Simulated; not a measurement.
# Sr2Ag4, a composed functional: a self-consistent calculation at fixed positions

Program: an electronic-structure code (development build), plane waves with its own PAW datasets. The cell is a known structure type with other elements put in, at an estimated volume. It was generated, and needn't be a real material.

## Input

Lengths are in Å, energies in eV and positions fractional. Keys for the starting density, mixing and convergence are left out.

```yaml
crystal:
  lattice:
    - [-2.421965, 3.934305, 4.126796]
    - [4.84393, 0.0, 0.0]
    - [2.421965, 3.934305, -4.126796]
  atoms:
    - { symbol: Sr, position: [0.78875, 0.53875, 0.71125] }
    - { symbol: Sr, position: [0.21125, 0.46125, 0.28875] }
    - { symbol: Ag, position: [0.61225, 0.16449, 0.28327] }
    - { symbol: Ag, position: [0.21673, 0.16449, 0.88775] }
    - { symbol: Ag, position: [0.38775, 0.83551, 0.71673] }
    - { symbol: Ag, position: [0.78327, 0.83551, 0.11225] }
kpoints:
  mp_grid: { grid: [3, 4, 3], shift: [0.0, 0.0, 0.0] }
magnetization:
  spin_polarized: false
scf:
  occupations: { method: fermi_dirac, width: 0.1201 }
  lower_state_search: "off"
hamiltonian:
  pseudopotentials: { kind: paw }
  xc: { exchange: rpbe, correlation: pbe }
basis:
  ecutwfc: 420
```

## Result

- Free energy: -37498.0331 eV per cell, -6249.6722 eV per atom (its zero depends on the PAW datasets)
- Energy extrapolated to zero smearing: -37497.9736 eV per cell
- Valence electrons: 96
- k-points at the start of the run: 14
- Spin: not polarised

Electrons near each atom are the smooth valence density's integral over a sphere (radii in Å: Sr 1.40, Ag 1.40). The spheres may overlap, only waves up to 11 Å⁻¹ are summed, and the values aren't ionic charges.

| Atom | Electrons |
|---|---|
| Sr 1 | 8.01 |
| Sr 2 | 8.01 |
| Ag 3 | 18.06 |
| Ag 4 | 18.06 |
| Ag 5 | 18.06 |
| Ag 6 | 18.06 |

Long-wave Fourier components of the smooth valence density, as its integral over the cell times exp(-iG·r), in electrons:

| h k l | d, Å | Re | Im |
|---|---|---|---|
| 0 0 1 | 5.695 | 15.0 | 0.00 |
| 1 0 0 | 5.695 | -15.0 | 0.00 |
| 0 1 0 | 4.178 | 19.0 | 0.00 |
| 1 -1 -1 | 4.178 | 19.0 | 0.00 |
| 1 0 -1 | 4.127 | -17.8 | 0.00 |
| 1 0 1 | 3.934 | 35.1 | 0.00 |
| 0 1 -1 | 2.917 | 18.1 | 0.00 |
| 1 1 0 | 2.917 | -18.1 | 0.00 |
| 1 -1 -2 | 2.917 | 18.1 | 0.00 |
| 2 -1 -1 | 2.917 | -18.1 | 0.00 |
| 0 1 2 | 2.864 | 28.2 | 0.00 |
| 1 1 1 | 2.864 | 28.2 | 0.00 |
| 1 -1 1 | 2.864 | 28.2 | 0.00 |
| 2 -1 0 | 2.864 | 28.2 | 0.00 |

This state isn't known to be the ground state.
